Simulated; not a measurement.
# Cu4Ca2S4, r2SCAN: a self-consistent calculation at fixed positions

Program: an electronic-structure code (development build), plane waves with its own PAW datasets. The cell matches entry 4001658 of the Crystallography Open Database, at 0.974 times its volume per atom.

## Input

Lengths are in Å, energies in eV and positions fractional. Keys for the starting density, mixing and convergence are left out.

```yaml
crystal:
  lattice:
    - [3.90511821, 0.0, 0.0]
    - [-1.95255911, 3.38193149, 0.0]
    - [0.0, 0.0, 12.93050055]
  atoms:
    - { symbol: Cu, position: [0.3333, 0.6667, 0.188245] }
    - { symbol: Cu, position: [0.3333, 0.6667, 0.688245] }
    - { symbol: Cu, position: [0.6667, 0.3333, 0.311755] }
    - { symbol: Cu, position: [0.6667, 0.3333, 0.811755] }
    - { symbol: Ca, position: [0.0, 0.0, 0.0] }
    - { symbol: Ca, position: [0.0, 0.0, 0.5] }
    - { symbol: S, position: [0.3333, 0.6667, 0.37315] }
    - { symbol: S, position: [0.3333, 0.6667, 0.87315] }
    - { symbol: S, position: [0.6667, 0.3333, 0.12685] }
    - { symbol: S, position: [0.6667, 0.3333, 0.62685] }
kpoints:
  mp_grid: { grid: [5, 5, 2], shift: [0.0, 0.0, 0.0] }
magnetization:
  spin_polarized: true
scf:
  occupations: { method: fermi_dirac }
hamiltonian:
  pseudopotentials: { kind: paw }
  xc: r2scan
basis:
  ecutwfc: 500
```

## Result

- Free energy: -33802.5356 eV per cell, -3380.2536 eV per atom (its zero depends on the PAW datasets)
- Energy extrapolated to zero smearing: -33802.5355 eV per cell
- Valence electrons: 120
- k-points at the start of the run: 18
- Spin: collinear, with every site's spin moment under 0.01 μB

Electrons near each atom are the smooth valence density's integral over a sphere (radii in Å: Cu 1.40, Ca 1.40, S 1.32). The spheres may overlap, only waves up to 11 Å⁻¹ are summed, and the values aren't ionic charges.

| Atom | Electrons |
|---|---|
| Cu 1 | 18.66 |
| Cu 2 | 18.66 |
| Cu 3 | 18.66 |
| Cu 4 | 18.66 |
| Ca 5 | 8.47 |
| Ca 6 | 8.47 |
| S 7 | 5.55 |
| S 8 | 5.55 |
| S 9 | 5.55 |
| S 10 | 5.55 |

Long-wave Fourier components of the smooth valence density, as its integral over the cell times exp(-iG·r), in electrons:

| h k l | d, Å | Re | Im |
|---|---|---|---|
| 0 0 2 | 6.465 | -34.3 | 0.00 |
| 1 -1 0 | 3.382 | -24.7 | 0.00 |
| 0 1 0 | 3.382 | -24.7 | 0.00 |
| 1 0 0 | 3.382 | -24.7 | 0.00 |
| 0 0 4 | 3.233 | 1.04 | 0.00 |
| 1 -1 2 | 2.997 | 58.3 | 0.00 |
| 1 -1 -2 | 2.997 | 5.84 | 0.00 |
| 0 1 2 | 2.997 | 58.3 | 0.00 |
| 0 1 -2 | 2.997 | 5.81 | 0.00 |
| 1 0 2 | 2.997 | 5.81 | 0.00 |
| 1 0 -2 | 2.997 | 58.3 | 0.00 |
| 1 -1 4 | 2.337 | -32.8 | 0.00 |
| 1 -1 -4 | 2.337 | 55.5 | 0.00 |
| 0 1 4 | 2.337 | -32.9 | 0.00 |

This state isn't known to be the ground state.
